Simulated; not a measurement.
# Ba6N4Ge4, PBE: a self-consistent calculation at fixed positions

Program: an electronic-structure code (development build), plane waves with its own PAW datasets. The cell is a slab in vacuum. It was generated, and needn't be a real material.

## Input

Lengths are in Å, energies in eV and positions fractional. Keys for the starting density, mixing and convergence are left out.

```yaml
crystal:
  lattice:
    - [3.940271, 0.0, 0.0]
    - [-0.767069, 9.996272, 0.0]
    - [0.0, 0.0, 24.36782622]
  atoms:
    - { symbol: Ba, position: [0.327504, 0.987149, 0.51132542] }
    - { symbol: Ba, position: [0.820519, 0.665744, 0.4898077] }
    - { symbol: "N", position: [0.322513, 0.478482, 0.52535184] }
    - { symbol: "N", position: [0.810937, 0.171682, 0.47593439] }
    - { symbol: "N", position: [0.333951, 0.767866, 0.56854832] }
    - { symbol: "N", position: [0.795282, 0.894005, 0.43766759] }
    - { symbol: Ge, position: [0.370568, 0.576781, 0.58999165] }
    - { symbol: Ge, position: [0.771384, 0.057769, 0.41189833] }
    - { symbol: Ge, position: [0.367403, 0.123685, 0.65117939] }
    - { symbol: Ge, position: [0.771672, 0.524144, 0.34882061] }
    - { symbol: Ba, position: [0.279173, 0.813103, 0.3638451] }
    - { symbol: Ba, position: [0.875179, 0.836201, 0.64051478] }
    - { symbol: Ba, position: [0.305649, 0.331407, 0.4344235] }
    - { symbol: Ba, position: [0.863198, 0.316607, 0.56973849] }
kpoints:
  mp_grid: { grid: [5, 2, 1], shift: [0.5, 0.0, 0.0] }
magnetization:
  spin_polarized: false
scf:
  occupations: { method: methfessel_paxton, width: 0.1027 }
  lower_state_search: "off"
hamiltonian:
  pseudopotentials: { kind: paw }
  xc: pbe
efield:
  axis: 3
  dipole_correction: true
basis:
  ecutwfc: 420
```

## Result

- Free energy: -54415.8960 eV per cell, -3886.8497 eV per atom (its zero depends on the PAW datasets)
- Energy extrapolated to zero smearing: -54415.8974 eV per cell
- Valence electrons: 136
- k-points at the start of the run: 6
- Spin: not polarised

Electrons near each atom are the smooth valence density's integral over a sphere (radii in Å: Ba 1.40, N 1.02, Ge 1.40). The spheres may overlap, only waves up to 11 Å⁻¹ are summed, and the values aren't ionic charges.

| Atom | Electrons |
|---|---|
| Ba 1 | 7.48 |
| Ba 2 | 7.47 |
| N 3 | 4.81 |
| N 4 | 4.76 |
| N 5 | 4.73 |
| N 6 | 4.91 |
| Ge 7 | 13.34 |
| Ge 8 | 13.65 |
| Ge 9 | 12.57 |
| Ge 10 | 12.55 |
| Ba 11 | 7.40 |
| Ba 12 | 7.40 |
| Ba 13 | 7.44 |
| Ba 14 | 7.45 |

Long-wave Fourier components of the smooth valence density, as its integral over the cell times exp(-iG·r), in electrons:

| h k l | d, Å | Re | Im |
|---|---|---|---|
| 0 0 1 | 24.368 | -109 | 0.83 |
| 0 0 2 | 12.184 | 46.6 | -0.86 |
| 0 1 0 | 9.996 | 3.08 | 4.96 |
| 0 1 1 | 9.248 | 0.95 | 2.27 |
| 0 1 -1 | 9.248 | -5.41 | -8.65 |
| 0 0 3 | 8.123 | 9.37 | 0.05 |
| 0 1 2 | 7.728 | 0.13 | 0.88 |
| 0 1 -2 | 7.728 | 0.65 | -2.29 |
| 0 1 3 | 6.304 | -7.32 | -16.0 |
| 0 1 -3 | 6.304 | 9.34 | 23.5 |
| 0 0 4 | 6.092 | -30.3 | 0.94 |
| 0 1 4 | 5.202 | 14.7 | 30.3 |
| 0 1 -4 | 5.202 | -16.8 | -38.2 |
| 0 2 0 | 4.998 | 14.1 | -14.8 |

This state isn't known to be the ground state.
